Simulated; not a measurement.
# Se2BeF6Mo, revPBE: a self-consistent calculation at fixed positions

Program: an electronic-structure code (development build), plane waves with its own PAW datasets. The cell is a known structure type with other elements put in, then strained and with its atoms displaced. It was generated, and needn't be a real material.

## Input

Lengths are in Å, energies in eV and positions fractional. Keys for the starting density, mixing and convergence are left out.

```yaml
crystal:
  lattice:
    - [-0.054897, 3.796944, 3.905233]
    - [3.903205, -0.06674, 3.917075]
    - [3.858008, 3.763589, -0.021542]
  atoms:
    - { symbol: Se, position: [0.209205, 0.272291, 0.264735] }
    - { symbol: Se, position: [0.757317, 0.733569, 0.743491] }
    - { symbol: Be, position: [0.503511, 0.496227, 0.509415] }
    - { symbol: F, position: [0.789487, 0.22695, 0.240141] }
    - { symbol: F, position: [0.242288, 0.783996, 0.205412] }
    - { symbol: F, position: [0.252402, 0.775283, 0.740104] }
    - { symbol: F, position: [0.764698, 0.231538, 0.752364] }
    - { symbol: F, position: [0.269303, 0.242271, 0.738023] }
    - { symbol: F, position: [0.772864, 0.75577, 0.243811] }
    - { symbol: Mo, position: [0.025337, 0.9943, 0.992447] }
kpoints:
  mp_grid: { grid: [4, 4, 4], shift: [0.5, 0.0, 0.0] }
magnetization:
  spin_polarized: false
scf:
  occupations: { method: methfessel_paxton, width: 0.0172 }
  lower_state_search: "off"
hamiltonian:
  pseudopotentials: { kind: paw }
  xc: revpbe
basis:
  ecutwfc: 420
```

## Result

- Free energy: -20850.6679 eV per cell, -2085.0668 eV per atom (its zero depends on the PAW datasets)
- Energy extrapolated to zero smearing: -20850.6679 eV per cell
- Valence electrons: 90
- k-points at the start of the run: 32
- Spin: not polarised

Electrons near each atom are the smooth valence density's integral over a sphere (radii in Å: Se 1.40, Be 1.31, F 0.96, Mo 1.40). The spheres may overlap, only waves up to 11 Å⁻¹ are summed, and the values aren't ionic charges.

| Atom | Electrons |
|---|---|
| Se 1 | 14.82 |
| Se 2 | 14.81 |
| Be 3 | 1.42 |
| F 4 | 6.76 |
| F 5 | 6.94 |
| F 6 | 6.79 |
| F 7 | 6.77 |
| F 8 | 6.76 |
| F 9 | 6.74 |
| Mo 10 | 14.61 |

Long-wave Fourier components of the smooth valence density, as its integral over the cell times exp(-iG·r), in electrons:

| h k l | d, Å | Re | Im |
|---|---|---|---|
| 0 1 0 | 4.529 | 10.6 | 0.22 |
| 1 0 0 | 4.510 | 15.7 | -1.35 |
| 0 0 1 | 4.458 | 9.18 | 0.90 |
| 1 1 1 | 4.425 | 12.3 | -0.67 |
| 1 1 0 | 3.922 | -3.29 | -4.25 |
| 0 1 1 | 3.907 | -2.72 | 2.92 |
| 1 0 1 | 3.813 | -2.84 | -6.05 |
| 1 0 -1 | 2.772 | 16.7 | 3.58 |
| 1 -1 0 | 2.765 | 16.9 | 0.58 |
| 1 2 1 | 2.764 | 17.1 | 2.23 |
| 0 1 -1 | 2.746 | 17.7 | 1.76 |
| 2 1 1 | 2.722 | 16.6 | 1.23 |
| 1 1 2 | 2.694 | 17.2 | -1.47 |
| 0 2 1 | 2.369 | 11.0 | 0.23 |

This state isn't known to be the ground state.
